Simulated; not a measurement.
# Sc6Sn2B2, BLYP: a self-consistent calculation at fixed positions

Program: an electronic-structure code (development build), plane waves with its own PAW datasets. The cell is strained, with displaced atoms. It was generated, and needn't be a real material.

## Input

Lengths are in Å, energies in eV and positions fractional. Keys for the starting density, mixing and convergence are left out.

```yaml
crystal:
  lattice:
    - [4.2469, -0.067951, -4.256741]
    - [0.019208, 4.429869, 0.08716]
    - [4.54791, 0.106368, 4.557751]
  atoms:
    - { symbol: Sc, position: [0.270441, 0.483627, 0.748827] }
    - { symbol: Sc, position: [0.760914, 0.51874, 0.24191] }
    - { symbol: Sc, position: [0.014575, 0.0005, 0.488346] }
    - { symbol: Sc, position: [0.4823, 0.99776, 0.002239] }
    - { symbol: Sc, position: [0.245534, 0.487988, 0.24577] }
    - { symbol: Sc, position: [0.749545, 0.503533, 0.765734] }
    - { symbol: Sn, position: [0.010322, 0.014733, 0.997425] }
    - { symbol: Sn, position: [0.478614, 0.014286, 0.487502] }
    - { symbol: B, position: [0.001483, 0.499052, 0.521108] }
    - { symbol: B, position: [0.496125, 0.485034, 0.998901] }
kpoints:
  mp_grid: { grid: [3, 4, 3], shift: [0.5, 0.0, 0.5] }
magnetization:
  spin_polarized: false
scf:
  occupations: { method: cold, width: 0.0118 }
  lower_state_search: "off"
hamiltonian:
  pseudopotentials: { kind: paw }
  xc: blyp
basis:
  ecutwfc: 420
```

## Result

- Free energy: -25247.5453 eV per cell, -2524.7545 eV per atom (its zero depends on the PAW datasets)
- Energy extrapolated to zero smearing: -25247.5453 eV per cell
- Valence electrons: 100
- k-points at the start of the run: 19
- Spin: not polarised

Electrons near each atom are the smooth valence density's integral over a sphere (radii in Å: Sc 1.40, Sn 1.40, B 1.15). The spheres may overlap, only waves up to 11 Å⁻¹ are summed, and the values aren't ionic charges.

| Atom | Electrons |
|---|---|
| Sc 1 | 10.00 |
| Sc 2 | 9.82 |
| Sc 3 | 9.89 |
| Sc 4 | 9.92 |
| Sc 5 | 9.92 |
| Sc 6 | 9.91 |
| Sn 7 | 12.56 |
| Sn 8 | 12.54 |
| B 9 | 3.17 |
| B 10 | 3.33 |

Long-wave Fourier components of the smooth valence density, as its integral over the cell times exp(-iG·r), in electrons:

| h k l | d, Å | Re | Im |
|---|---|---|---|
| 0 0 1 | 6.436 | 1.69 | -1.25 |
| 1 0 0 | 6.012 | -0.23 | -4.35 |
| 0 1 0 | 4.427 | 0.15 | -2.45 |
| 1 0 -1 | 4.397 | 0.35 | 2.69 |
| 1 0 1 | 4.390 | -0.08 | 0.55 |
| 0 1 1 | 3.706 | -0.36 | -1.60 |
| 1 -1 0 | 3.603 | 2.84 | -3.50 |
| 0 1 -1 | 3.592 | -2.06 | 1.48 |
| 1 1 0 | 3.528 | -2.14 | -3.12 |
| 0 0 2 | 3.218 | 7.63 | 2.21 |
| 1 -1 -1 | 3.183 | 7.47 | -0.17 |
| 1 1 1 | 3.128 | 7.23 | 0.34 |
| 1 -1 1 | 3.107 | 7.13 | 2.29 |
| 1 1 -1 | 3.061 | 7.04 | -3.88 |

This state isn't known to be the ground state.
